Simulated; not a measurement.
# Be14Cu14, PBE: a self-consistent calculation at fixed positions

Program: an electronic-structure code (development build), plane waves with its own PAW datasets. The cell is a slab in vacuum. It was generated, and needn't be a real material.

## Input

Lengths are in Å, energies in eV and positions fractional. Keys for the starting density, mixing and convergence are left out.

```yaml
crystal:
  lattice:
    - [2.767264, 0.0, 0.0]
    - [-0.030509, -2.804171, 0.0]
    - [0.0, 0.0, 44.608314]
  atoms:
    - { symbol: Be, position: [0.9536, 0.104263, 0.044331] }
    - { symbol: Be, position: [0.007612, 0.009485, 0.101956] }
    - { symbol: Be, position: [0.014233, 0.027526, 0.165514] }
    - { symbol: Be, position: [0.889591, 0.009066, 0.225696] }
    - { symbol: Be, position: [0.891868, 0.920187, 0.28515] }
    - { symbol: Be, position: [0.007015, 0.036434, 0.346391] }
    - { symbol: Be, position: [0.882515, 0.088633, 0.41374] }
    - { symbol: Be, position: [0.944956, 0.053956, 0.462378] }
    - { symbol: Be, position: [0.032224, 0.976591, 0.519422] }
    - { symbol: Be, position: [0.079791, 0.086887, 0.582826] }
    - { symbol: Be, position: [0.836005, 0.123222, 0.647971] }
    - { symbol: Be, position: [0.836516, 0.127733, 0.698315] }
    - { symbol: Be, position: [0.004534, 0.118267, 0.763021] }
    - { symbol: Be, position: [0.909569, 0.093473, 0.828627] }
    - { symbol: Cu, position: [0.477469, 0.468423, 0.013109] }
    - { symbol: Cu, position: [0.513265, 0.535664, 0.074505] }
    - { symbol: Cu, position: [0.455658, 0.550106, 0.132908] }
    - { symbol: Cu, position: [0.461372, 0.537037, 0.19862] }
    - { symbol: Cu, position: [0.501557, 0.647026, 0.252954] }
    - { symbol: Cu, position: [0.463619, 0.495593, 0.313935] }
    - { symbol: Cu, position: [0.424771, 0.526107, 0.373853] }
    - { symbol: Cu, position: [0.485795, 0.581388, 0.438654] }
    - { symbol: Cu, position: [0.442973, 0.560473, 0.493392] }
    - { symbol: Cu, position: [0.532824, 0.526195, 0.558903] }
    - { symbol: Cu, position: [0.469815, 0.498028, 0.618127] }
    - { symbol: Cu, position: [0.50448, 0.565322, 0.671798] }
    - { symbol: Cu, position: [0.378286, 0.613996, 0.734536] }
    - { symbol: Cu, position: [0.41339, 0.587461, 0.798194] }
kpoints:
  mp_grid: { grid: [6, 6, 1], shift: [0.5, 0.0, 0.0] }
magnetization:
  spin_polarized: false
scf:
  occupations: { method: gaussian, width: 0.0102 }
  lower_state_search: "off"
hamiltonian:
  pseudopotentials: { kind: paw }
  xc: pbe
basis:
  ecutwfc: 420
```

## Result

- Free energy: -94046.0667 eV per cell, -3358.7881 eV per atom (its zero depends on the PAW datasets)
- Energy extrapolated to zero smearing: -94046.0662 eV per cell
- Valence electrons: 294
- k-points at the start of the run: 18
- Spin: not polarised

Electrons near each atom are the smooth valence density's integral over a sphere (radii in Å: Be 1.31, Cu 1.40). The spheres may overlap, only waves up to 11 Å⁻¹ are summed, and the values aren't ionic charges.

| Atom | Electrons |
|---|---|
| Be 1 | 2.07 |
| Be 2 | 2.11 |
| Be 3 | 1.89 |
| Be 4 | 2.55 |
| Be 5 | 2.36 |
| Be 6 | 2.08 |
| Be 7 | 2.17 |
| Be 8 | 2.38 |
| Be 9 | 2.09 |
| Be 10 | 2.20 |
| Be 11 | 2.89 |
| Be 12 | 2.33 |
| Be 13 | 2.02 |
| Be 14 | 1.55 |
| Cu 15 | 18.38 |
| Cu 16 | 18.87 |
| Cu 17 | 18.71 |
| Cu 18 | 18.82 |
| Cu 19 | 19.02 |
| Cu 20 | 18.77 |
| Cu 21 | 18.66 |
| Cu 22 | 19.16 |
| Cu 23 | 18.95 |
| Cu 24 | 18.76 |
| Cu 25 | 18.85 |
| Cu 26 | 19.23 |
| Cu 27 | 18.68 |
| Cu 28 | 18.61 |

Long-wave Fourier components of the smooth valence density, as the integral over the cell of the density times exp(-iG·r), in electrons:

| h k l | d, Å | Re | Im |
|---|---|---|---|
| 0 0 1 | 44.608 | -44.6 | -28.7 |
| 0 0 2 | 22.304 | -18.6 | -43.9 |
| 0 0 3 | 14.869 | 7.84 | -33.8 |
| 0 0 4 | 11.152 | 17.4 | -17.6 |
| 0 0 5 | 8.922 | 14.3 | -13.6 |
| 0 0 6 | 7.435 | 4.11 | 6.87 |
| 0 0 7 | 6.373 | -9.07 | -4.87 |
| 0 0 8 | 5.576 | 1.37 | -0.89 |
| 0 0 9 | 4.957 | 19.0 | -17.8 |
| 0 0 10 | 4.461 | 10.6 | -8.42 |
| 0 0 11 | 4.055 | 19.2 | -9.36 |
| 0 0 12 | 3.717 | 0.61 | 19.5 |
| 0 0 13 | 3.431 | -5.78 | 0.15 |
| 0 0 14 | 3.186 | 19.4 | -25.8 |

This state isn't known to be the ground state.
